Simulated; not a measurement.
# GeCu2Se4Pb, PBE: a self-consistent calculation at fixed positions

Program: an electronic-structure code (development build), plane waves with its own PAW datasets. The cell is a known structure type with other elements put in, then strained and with its atoms displaced. It was generated, and needn't be a real material.

## Input

Lengths are in Å, energies in eV and positions fractional. Keys for the starting density, mixing and convergence are left out.

```yaml
crystal:
  lattice:
    - [0.07123, 5.853391, 0.108516]
    - [5.75231, 0.07123, -0.071843]
    - [2.980844, 2.857977, -5.618998]
  atoms:
    - { symbol: Ge, position: [0.50405, 0.496217, 0.001911] }
    - { symbol: Cu, position: [0.243406, 0.749188, 0.508052] }
    - { symbol: Cu, position: [0.74892, 0.260477, 0.498638] }
    - { symbol: Se, position: [0.411003, 0.403825, 0.723505] }
    - { symbol: Se, position: [0.596676, 0.142862, 0.265912] }
    - { symbol: Se, position: [0.868722, 0.864704, 0.723783] }
    - { symbol: Se, position: [0.135126, 0.592299, 0.279008] }
    - { symbol: Pb, position: [0.993666, 0.991904, 0.006241] }
kpoints:
  mp_grid: { grid: [4, 4, 3], shift: [0.0, 0.0, 0.0] }
magnetization:
  spin_polarized: false
scf:
  occupations: { method: tetrahedron }
  lower_state_search: "off"
hamiltonian:
  pseudopotentials: { kind: paw }
  xc: pbe
basis:
  ecutwfc: 420
```

## Result

- Free energy: -51329.1661 eV per cell, -6416.1458 eV per atom (its zero depends on the PAW datasets)
- Valence electrons: 130
- k-points at the start of the run: 26
- Spin: not polarised

Electrons near each atom are the smooth valence density's integral over a sphere (radii in Å: Ge 1.40, Cu 1.40, Se 1.40, Pb 1.40). The spheres may overlap, only waves up to 11 Å⁻¹ are summed, and the values aren't ionic charges.

| Atom | Electrons |
|---|---|
| Ge 1 | 13.00 |
| Cu 2 | 18.60 |
| Cu 3 | 18.60 |
| Se 4 | 15.13 |
| Se 5 | 15.21 |
| Se 6 | 15.13 |
| Se 7 | 15.16 |
| Pb 8 | 12.08 |

Long-wave Fourier components of the smooth valence density, as its integral over the cell times exp(-iG·r), in electrons:

| h k l | d, Å | Re | Im |
|---|---|---|---|
| 0 0 1 | 5.633 | -20.0 | 0.09 |
| 1 0 0 | 5.273 | -4.98 | 1.09 |
| 0 1 1 | 5.175 | -5.00 | -0.15 |
| 1 0 1 | 5.113 | -5.87 | 1.11 |
| 0 1 0 | 5.069 | -7.47 | -0.41 |
| 1 1 1 | 4.153 | -11.1 | -0.07 |
| 1 -1 0 | 4.050 | -10.9 | -3.57 |
| 1 -1 -1 | 3.359 | 47.7 | -43.1 |
| 1 1 0 | 3.356 | 49.9 | 46.0 |
| 1 1 2 | 3.330 | 48.6 | -46.5 |
| 1 -1 1 | 3.222 | 47.7 | 44.0 |
| 1 0 -1 | 3.215 | 0.84 | 1.21 |
| 0 1 2 | 3.181 | 2.66 | -0.70 |
| 0 1 -1 | 3.108 | 5.95 | -0.71 |

This state isn't known to be the ground state.
